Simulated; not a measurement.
# Na2Pb2As2, r2SCAN: a self-consistent calculation at fixed positions

Program: an electronic-structure code (development build), plane waves with its own PAW datasets. The cell is a known structure type with other elements put in, at an estimated volume. It was generated, and needn't be a real material.

## Input

Lengths are in Å, energies in eV and positions fractional. Keys for the starting density, mixing and convergence are left out.

```yaml
crystal:
  lattice:
    - [4.34157, 0.0, 0.0]
    - [-2.170785, 3.759913, 0.0]
    - [0.0, 0.0, 10.169729]
  atoms:
    - { symbol: Na, position: [0.0, 0.0, 0.0] }
    - { symbol: Na, position: [0.0, 0.0, 0.5] }
    - { symbol: Pb, position: [0.3333, 0.6667, 0.75] }
    - { symbol: Pb, position: [0.6666, 0.3333, 0.25] }
    - { symbol: As, position: [0.3333, 0.6667, 0.25] }
    - { symbol: As, position: [0.6666, 0.3333, 0.75] }
kpoints:
  mp_grid: { grid: [5, 5, 2], shift: [0.0, 0.0, 0.0] }
magnetization:
  spin_polarized: false
scf:
  occupations: { method: gaussian, width: 0.0206 }
  lower_state_search: "off"
hamiltonian:
  pseudopotentials: { kind: paw }
  xc: r2scan
basis:
  ecutwfc: 500
```

## Result

- Free energy: -36546.2970 eV per cell, -6091.0495 eV per atom (its zero depends on the PAW datasets)
- Energy extrapolated to zero smearing: -36546.2970 eV per cell
- Valence electrons: 76
- k-points at the start of the run: 18
- Spin: not polarised

Electrons near each atom are the smooth valence density's integral over a sphere (radii in Å: Na 1.40, Pb 1.40, As 1.40). The spheres may overlap, only waves up to 11 Å⁻¹ are summed, and the values aren't ionic charges.

| Atom | Electrons |
|---|---|
| Na 1 | 8.15 |
| Na 2 | 8.15 |
| Pb 3 | 12.33 |
| Pb 4 | 12.33 |
| As 5 | 14.27 |
| As 6 | 14.27 |

Long-wave Fourier components of the smooth valence density, as its integral over the cell times exp(-iG·r), in electrons:

| h k l | d, Å | Re | Im |
|---|---|---|---|
| 0 0 2 | 5.085 | -32.0 | 0.00 |
| 0 1 0 | 3.760 | -6.40 | 0.00 |
| 1 0 0 | 3.760 | -6.41 | -0.01 |
| 1 -1 0 | 3.760 | -6.41 | -0.01 |
| 0 1 1 | 3.527 | 4.11 | 0.00 |
| 0 1 -1 | 3.527 | -4.11 | 0.00 |
| 1 0 1 | 3.527 | -4.11 | 0.00 |
| 1 0 -1 | 3.527 | 4.11 | 0.00 |
| 1 -1 1 | 3.527 | 4.11 | 0.00 |
| 1 -1 -1 | 3.527 | -4.11 | 0.00 |
| 0 1 2 | 3.023 | 30.9 | 0.00 |
| 0 1 -2 | 3.023 | 30.9 | 0.00 |
| 1 0 2 | 3.023 | 30.9 | 0.01 |
| 1 0 -2 | 3.023 | 30.9 | 0.01 |

This state isn't known to be the ground state.
